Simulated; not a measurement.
# Cs2Au2As2, PBEsol: a self-consistent calculation at fixed positions

Program: an electronic-structure code (development build), plane waves with its own PAW datasets. The cell is a known structure type with other elements put in, then strained and with its atoms displaced. It was generated, and needn't be a real material.

## Input

Lengths are in Å, energies in eV and positions fractional. Keys for the starting density, mixing and convergence are left out.

```yaml
crystal:
  lattice:
    - [5.996007, 0.028104, -0.071563]
    - [0.024104, 5.102958, 0.032009]
    - [-0.082636, 0.043095, 6.90916]
  atoms:
    - { symbol: Cs, position: [0.207564, 0.510934, 0.694049] }
    - { symbol: Cs, position: [0.730325, 0.50842, 0.274664] }
    - { symbol: Au, position: [0.992102, 0.975518, 0.982874] }
    - { symbol: Au, position: [0.49405, 0.028763, 0.978124] }
    - { symbol: As, position: [0.236701, 0.060948, 0.295256] }
    - { symbol: As, position: [0.811932, 0.957951, 0.685106] }
kpoints:
  mp_grid: { grid: [3, 4, 3], shift: [0.0, 0.0, 0.5] }
magnetization:
  spin_polarized: false
scf:
  occupations: { method: gaussian, width: 0.1072 }
  lower_state_search: "off"
hamiltonian:
  pseudopotentials: { kind: paw }
  xc: pbesol
basis:
  ecutwfc: 420
```

## Result

- Free energy: -46811.8415 eV per cell, -7801.9736 eV per atom (its zero depends on the PAW datasets)
- Energy extrapolated to zero smearing: -46811.8228 eV per cell
- Valence electrons: 86
- k-points at the start of the run: 19
- Spin: not polarised

Electrons near each atom are the smooth valence density's integral over a sphere (radii in Å: Cs 1.40, Au 1.40, As 1.40). The spheres may overlap, only waves up to 11 Å⁻¹ are summed, and the values aren't ionic charges.

| Atom | Electrons |
|---|---|
| Cs 1 | 6.70 |
| Cs 2 | 6.68 |
| Au 3 | 17.92 |
| Au 4 | 17.71 |
| As 5 | 13.80 |
| As 6 | 14.01 |

Long-wave Fourier components of the smooth valence density, as its integral over the cell times exp(-iG·r), in electrons:

| h k l | d, Å | Re | Im |
|---|---|---|---|
| 0 0 1 | 6.907 | 21.4 | 3.28 |
| 1 0 0 | 5.995 | 7.09 | -0.58 |
| 0 1 0 | 5.103 | 44.1 | -1.16 |
| 1 0 -1 | 4.582 | 9.78 | -4.79 |
| 1 0 1 | 4.474 | -14.8 | 4.83 |
| 0 1 1 | 4.129 | 16.1 | 3.20 |
| 0 1 -1 | 4.080 | 30.0 | -4.16 |
| 1 1 0 | 3.904 | -2.76 | 5.28 |
| 1 -1 0 | 3.867 | 11.8 | -5.85 |
| 0 0 2 | 3.454 | 2.03 | 2.96 |
| 1 -1 -1 | 3.411 | 20.2 | -4.69 |
| 1 1 -1 | 3.407 | 27.9 | -0.57 |
| 1 1 1 | 3.390 | -26.8 | 5.31 |
| 1 -1 1 | 3.339 | -26.5 | -6.10 |

This state isn't known to be the ground state.
